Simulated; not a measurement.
# H2Hf, r2SCAN: a self-consistent calculation at fixed positions

Program: an electronic-structure code (development build), plane waves with its own PAW datasets. The cell is strained, with displaced atoms. It was generated, and needn't be a real material.

## Input

Lengths are in Å, energies in eV and positions fractional. Keys for the starting density, mixing and convergence are left out.

```yaml
crystal:
  lattice:
    - [-1.756605, 1.679482, 2.065957]
    - [1.859908, -1.790289, 2.236715]
    - [1.742378, 1.776061, -2.154328]
  atoms:
    - { symbol: H, position: [0.806199, 0.256715, 0.508065] }
    - { symbol: H, position: [0.241292, 0.635434, 0.467332] }
    - { symbol: Hf, position: [0.014248, 0.978251, 0.110781] }
kpoints:
  mp_grid: { grid: [7, 6, 7], shift: [0.0, 0.0, 0.5] }
magnetization:
  spin_polarized: false
scf:
  occupations: { method: fermi_dirac }
  lower_state_search: "off"
hamiltonian:
  pseudopotentials: { kind: paw }
  xc: r2scan
basis:
  ecutwfc: 500
```

## Result

- Free energy: -15765.7752 eV per cell, -5255.2584 eV per atom (its zero depends on the PAW datasets)
- Energy extrapolated to zero smearing: -15765.7681 eV per cell
- Valence electrons: 28
- k-points at the start of the run: 148
- Spin: not polarised

Electrons near each atom are the smooth valence density's integral over a sphere (radii in Å: H 0.66, Hf 1.40). The spheres may overlap, only waves up to 11 Å⁻¹ are summed, and the values aren't ionic charges.

| Atom | Electrons |
|---|---|
| H 1 | 0.78 |
| H 2 | 0.76 |
| Hf 3 | 24.18 |

Long-wave Fourier components of the smooth valence density, as its integral over the cell times exp(-iG·r), in electrons:

| h k l | d, Å | Re | Im |
|---|---|---|---|
| 0 1 0 | 2.824 | 16.0 | 2.04 |
| 0 1 -1 | 2.760 | 11.3 | 12.2 |
| 1 0 -1 | 2.697 | 13.1 | 9.20 |
| 1 0 0 | 2.626 | 15.9 | -1.46 |
| 1 -1 0 | 2.499 | 13.8 | -2.84 |
| 0 0 1 | 2.484 | 10.4 | -9.81 |
| 1 1 -1 | 2.147 | 8.73 | 8.83 |
| 1 -1 -1 | 1.800 | 10.1 | 4.28 |
| 1 -1 1 | 1.726 | 6.76 | -8.26 |
| 0 2 -1 | 1.688 | 5.98 | 8.35 |
| 1 1 -2 | 1.628 | 1.89 | 9.08 |
| 1 1 0 | 1.621 | 9.65 | 0.57 |
| 2 0 -1 | 1.576 | 8.10 | 4.02 |
| 1 -2 0 | 1.532 | 7.80 | -3.16 |

This state isn't known to be the ground state.
